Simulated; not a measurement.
# Be2O2, r2SCAN: a self-consistent calculation at fixed positions

Program: an electronic-structure code (development build), plane waves with its own PAW datasets. The cell is strained, with displaced atoms. It was generated, and needn't be a real material.

## Input

Lengths are in Å, energies in eV and positions fractional. Keys for the starting density, mixing and convergence are left out.

```yaml
crystal:
  lattice:
    - [1.381095, 2.375053, 0.011046]
    - [-1.360543, 2.363187, -0.001421]
    - [0.020235, 0.009019, 4.420982]
  atoms:
    - { symbol: Be, position: [0.267734, 0.347525, 0.011174] }
    - { symbol: Be, position: [0.683293, 0.688453, 0.500363] }
    - { symbol: O, position: [0.363983, 0.259174, 0.380938] }
    - { symbol: O, position: [0.590901, 0.710884, 0.886168] }
kpoints:
  mp_grid: { grid: [7, 7, 4], shift: [0.5, 0.0, 0.0] }
magnetization:
  spin_polarized: false
scf:
  occupations: { method: fermi_dirac, width: 0.0924 }
  lower_state_search: "off"
hamiltonian:
  pseudopotentials: { kind: paw }
  xc: r2scan
basis:
  ecutwfc: 500
```

## Result

- Free energy: -1329.9795 eV per cell, -332.4949 eV per atom (its zero depends on the PAW datasets)
- Energy extrapolated to zero smearing: -1329.9795 eV per cell
- Valence electrons: 16
- k-points at the start of the run: 99
- Spin: not polarised

Electrons near each atom are the smooth valence density's integral over a sphere (radii in Å: Be 1.31, O 0.95). The spheres may overlap, only waves up to 11 Å⁻¹ are summed, and the values aren't ionic charges.

| Atom | Electrons |
|---|---|
| Be 1 | 4.16 |
| Be 2 | 4.32 |
| O 3 | 5.98 |
| O 4 | 5.93 |

Long-wave Fourier components of the smooth valence density, as the integral over the cell of the density times exp(-iG·r), in electrons:

| h k l | d, Å | Re | Im |
|---|---|---|---|
| 0 0 1 | 4.421 | 0.13 | -0.19 |
| 1 0 0 | 2.382 | -5.90 | -0.85 |
| 1 1 0 | 2.369 | -4.32 | -0.96 |
| 0 1 0 | 2.364 | -1.32 | -0.11 |
| 0 0 2 | 2.210 | 1.11 | 7.02 |
| 1 0 1 | 2.106 | -3.36 | 2.62 |
| 1 1 1 | 2.092 | 4.56 | -2.93 |
| 0 1 -1 | 2.090 | 3.83 | 5.01 |
| 1 0 -1 | 2.088 | 2.40 | 3.27 |
| 1 1 -1 | 2.085 | -2.67 | -4.78 |
| 0 1 1 | 2.080 | -4.82 | 4.17 |
| 1 0 2 | 1.628 | 0.09 | -3.18 |
| 1 1 2 | 1.619 | 0.27 | -2.41 |
| 0 1 -2 | 1.619 | -0.12 | 0.71 |

This state isn't known to be the ground state.
